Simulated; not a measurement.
# Ge4Be2, revPBE: a self-consistent calculation at fixed positions

Program: an electronic-structure code (development build), plane waves with its own PAW datasets. The cell is a known structure type with other elements put in, at an estimated volume, with no exact symmetry. It was generated, and needn't be a real material.

## Input

Lengths are in Å, energies in eV and positions fractional. Keys for the starting density, mixing and convergence are left out.

```yaml
crystal:
  lattice:
    - [3.33696947, 0.02375774, 0.00095364]
    - [0.02375774, 3.38285198, 0.14815239]
    - [0.00195382, 0.30343675, 7.05635623]
  atoms:
    - { symbol: Ge, position: [0.009653, 0.495488, 0.329004] }
    - { symbol: Ge, position: [0.498062, 0.998815, 0.674281] }
    - { symbol: Ge, position: [0.981817, 0.985947, 0.998245] }
    - { symbol: Ge, position: [0.522744, 0.500572, 0.000803] }
    - { symbol: Be, position: [0.975275, 0.49106, 0.737611] }
    - { symbol: Be, position: [0.520151, 0.036474, 0.2697] }
kpoints:
  mp_grid: { grid: [5, 5, 3], shift: [0.5, 0.0, 0.5] }
magnetization:
  spin_polarized: false
scf:
  occupations: { method: gaussian, width: 0.0583 }
  lower_state_search: "off"
hamiltonian:
  pseudopotentials: { kind: paw }
  xc: revpbe
basis:
  ecutwfc: 420
```

## Result

- Free energy: -17377.7333 eV per cell, -2896.2889 eV per atom (its zero depends on the PAW datasets)
- Energy extrapolated to zero smearing: -17377.7307 eV per cell
- Valence electrons: 60
- k-points at the start of the run: 38
- Spin: not polarised

Electrons near each atom are the smooth valence density's integral over a sphere (radii in Å: Ge 1.40, Be 1.31). The spheres may overlap, only waves up to 11 Å⁻¹ are summed, and the values aren't ionic charges.

| Atom | Electrons |
|---|---|
| Ge 1 | 12.96 |
| Ge 2 | 12.96 |
| Ge 3 | 13.62 |
| Ge 4 | 13.63 |
| Be 5 | 2.15 |
| Be 6 | 2.11 |

Long-wave Fourier components of the smooth valence density, as its integral over the cell times exp(-iG·r), in electrons:

| h k l | d, Å | Re | Im |
|---|---|---|---|
| 0 0 1 | 7.036 | 13.4 | 0.20 |
| 0 0 2 | 3.518 | 7.60 | 0.45 |
| 0 1 0 | 3.373 | -0.06 | 0.50 |
| 1 0 0 | 3.337 | 0.02 | 2.12 |
| 0 1 1 | 3.150 | -0.34 | 17.5 |
| 1 0 -1 | 3.015 | 0.34 | 18.6 |
| 1 0 1 | 3.014 | -0.55 | -13.0 |
| 0 1 -1 | 2.944 | 0.54 | -15.0 |
| 0 1 2 | 2.548 | -0.06 | -13.0 |
| 1 0 -2 | 2.421 | -0.01 | -11.7 |
| 1 0 2 | 2.421 | 0.65 | 16.5 |
| 1 1 0 | 2.389 | -0.56 | 0.60 |
| 1 -1 0 | 2.356 | -0.32 | -0.30 |
| 0 0 3 | 2.345 | 33.0 | -0.36 |

This state isn't known to be the ground state.
